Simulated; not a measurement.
# BaSnAg2Se4, r2SCAN: a self-consistent calculation at fixed positions

Program: an electronic-structure code (development build), plane waves with its own PAW datasets. The cell is strained, with displaced atoms. It was generated, and needn't be a real material.

## Input

Lengths are in Å, energies in eV and positions fractional. Keys for the starting density, mixing and convergence are left out.

```yaml
crystal:
  lattice:
    - [-3.698797, 3.913272, 4.320217]
    - [3.539513, -3.892311, 4.165426]
    - [3.696179, 3.889826, -4.301363]
  atoms:
    - { symbol: Ba, position: [0.985664, 0.976101, 0.981114] }
    - { symbol: Sn, position: [0.490118, 0.486577, 0.983929] }
    - { symbol: Ag, position: [0.694268, 0.194757, 0.499422] }
    - { symbol: Ag, position: [0.299512, 0.811773, 0.50151] }
    - { symbol: Se, position: [0.513501, 0.543859, 0.4083] }
    - { symbol: Se, position: [0.140757, 0.125743, 0.598829] }
    - { symbol: Se, position: [0.484239, 0.878555, 0.017892] }
    - { symbol: Se, position: [0.866854, 0.459676, 0.980752] }
kpoints:
  mp_grid: { grid: [3, 4, 4], shift: [0.5, 0.0, 0.5] }
magnetization:
  spin_polarized: false
scf:
  occupations: { method: fermi_dirac }
  lower_state_search: "off"
hamiltonian:
  pseudopotentials: { kind: paw }
  xc: r2scan
basis:
  ecutwfc: 500
```

## Result

- Free energy: -49130.2113 eV per cell, -6141.2764 eV per atom (its zero depends on the PAW datasets)
- Energy extrapolated to zero smearing: -49130.2105 eV per cell
- Valence electrons: 126
- k-points at the start of the run: 24
- Spin: not polarised

Electrons near each atom are the smooth valence density's integral over a sphere (radii in Å: Ba 1.40, Sn 1.40, Ag 1.40, Se 1.40). The spheres may overlap, only waves up to 11 Å⁻¹ are summed, and the values aren't ionic charges.

| Atom | Electrons |
|---|---|
| Ba 1 | 7.28 |
| Sn 2 | 12.24 |
| Ag 3 | 17.99 |
| Ag 4 | 18.00 |
| Se 5 | 15.00 |
| Se 6 | 15.12 |
| Se 7 | 15.05 |
| Se 8 | 15.02 |

Long-wave Fourier components of the smooth valence density, as the integral over the cell of the density times exp(-iG·r), in electrons:

| h k l | d, Å | Re | Im |
|---|---|---|---|
| 1 0 0 | 5.756 | -25.4 | -0.93 |
| 0 1 -1 | 5.729 | -26.2 | 1.35 |
| 1 0 -1 | 5.608 | 0.39 | 1.80 |
| 0 1 0 | 5.404 | 0.12 | -0.15 |
| 1 -1 0 | 5.306 | -10.1 | 0.30 |
| 0 0 1 | 5.303 | -10.5 | 2.64 |
| 1 1 -1 | 4.240 | -36.8 | 1.37 |
| 1 -1 1 | 3.901 | 6.92 | 2.35 |
| 1 -1 -1 | 3.616 | -1.03 | -1.31 |
| 2 0 -1 | 3.364 | 32.4 | 35.3 |
| 1 1 -2 | 3.352 | 32.0 | -36.0 |
| 1 1 0 | 3.273 | 29.6 | -32.3 |
| 0 2 -1 | 3.264 | 30.7 | 36.1 |
| 2 -1 0 | 3.208 | 5.89 | -27.8 |

This state isn't known to be the ground state.
